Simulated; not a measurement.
# Cs2MoCl5BrNa, a composed functional: a self-consistent calculation at fixed positions

Program: an electronic-structure code (development build), plane waves with its own PAW datasets. The cell is a crystal's, with a point defect. It was generated, and needn't be a real material.

## Input

Lengths are in Å, energies in eV and positions fractional. Keys for the starting density, mixing and convergence are left out.

```yaml
crystal:
  lattice:
    - [0.091784, 5.148363, 5.365675]
    - [5.114227, 0.140961, 5.316498]
    - [5.183524, 5.168483, 0.071664]
  atoms:
    - { symbol: Cs, position: [0.748424, 0.746493, 0.767349] }
    - { symbol: Cs, position: [0.274115, 0.223617, 0.253745] }
    - { symbol: Mo, position: [0.508177, 0.490039, 0.507312] }
    - { symbol: Cl, position: [0.268008, 0.737719, 0.731159] }
    - { symbol: Cl, position: [0.734332, 0.262906, 0.728703] }
    - { symbol: Cl, position: [0.74636, 0.272588, 0.252531] }
    - { symbol: Cl, position: [0.256189, 0.739865, 0.267145] }
    - { symbol: Cl, position: [0.738002, 0.749264, 0.255652] }
    - { symbol: Br, position: [0.248838, 0.271868, 0.742592] }
    - { symbol: Na, position: [0.006445, 0.983083, 0.009034] }
kpoints:
  mp_grid: { grid: [3, 3, 3], shift: [0.0, 0.0, 0.5] }
magnetization:
  spin_polarized: false
scf:
  occupations: { method: fermi_dirac }
  lower_state_search: "off"
hamiltonian:
  pseudopotentials: { kind: paw }
  xc:
    exchange: { pbe: { weight: 1.0, kappa: 0.48, mu: 0.1773 } }
    correlation: pbesol
basis:
  ecutwfc: 420
```

## Result

- Free energy: -25801.2628 eV per cell, -2580.1263 eV per atom (its zero depends on the PAW datasets)
- Energy extrapolated to zero smearing: -25801.0865 eV per cell
- Valence electrons: 83
- k-points at the start of the run: 14
- Spin: not polarised

Electrons near each atom are the smooth valence density's integral over a sphere (radii in Å: Cs 1.40, Mo 1.40, Cl 1.28, Br 1.40, Na 1.40). The spheres may overlap, only waves up to 11 Å⁻¹ are summed, and the values aren't ionic charges.

| Atom | Electrons |
|---|---|
| Cs 1 | 6.68 |
| Cs 2 | 6.68 |
| Mo 3 | 12.60 |
| Cl 4 | 6.25 |
| Cl 5 | 6.29 |
| Cl 6 | 6.24 |
| Cl 7 | 6.23 |
| Cl 8 | 6.21 |
| Br 9 | 6.15 |
| Na 10 | 8.35 |

Long-wave Fourier components of the smooth valence density, as its integral over the cell times exp(-iG·r), in electrons:

| h k l | d, Å | Re | Im |
|---|---|---|---|
| 1 1 1 | 6.080 | -7.58 | 0.75 |
| 0 0 1 | 5.971 | -5.80 | -0.38 |
| 1 0 0 | 5.933 | -6.70 | 0.60 |
| 0 1 0 | 5.859 | -5.64 | 0.68 |
| 1 1 0 | 5.304 | 18.5 | -0.02 |
| 0 1 1 | 5.101 | 18.0 | -0.56 |
| 1 0 1 | 5.085 | 18.0 | -0.14 |
| 2 1 1 | 3.714 | 16.4 | -3.43 |
| 1 2 1 | 3.684 | 16.4 | 2.90 |
| 1 0 -1 | 3.670 | 16.2 | 0.71 |
| 1 1 2 | 3.659 | 15.3 | -2.74 |
| 0 1 -1 | 3.629 | 16.0 | 3.49 |
| 1 -1 0 | 3.546 | 14.5 | -2.75 |
| 2 2 1 | 3.208 | -2.06 | 0.07 |

This state isn't known to be the ground state.
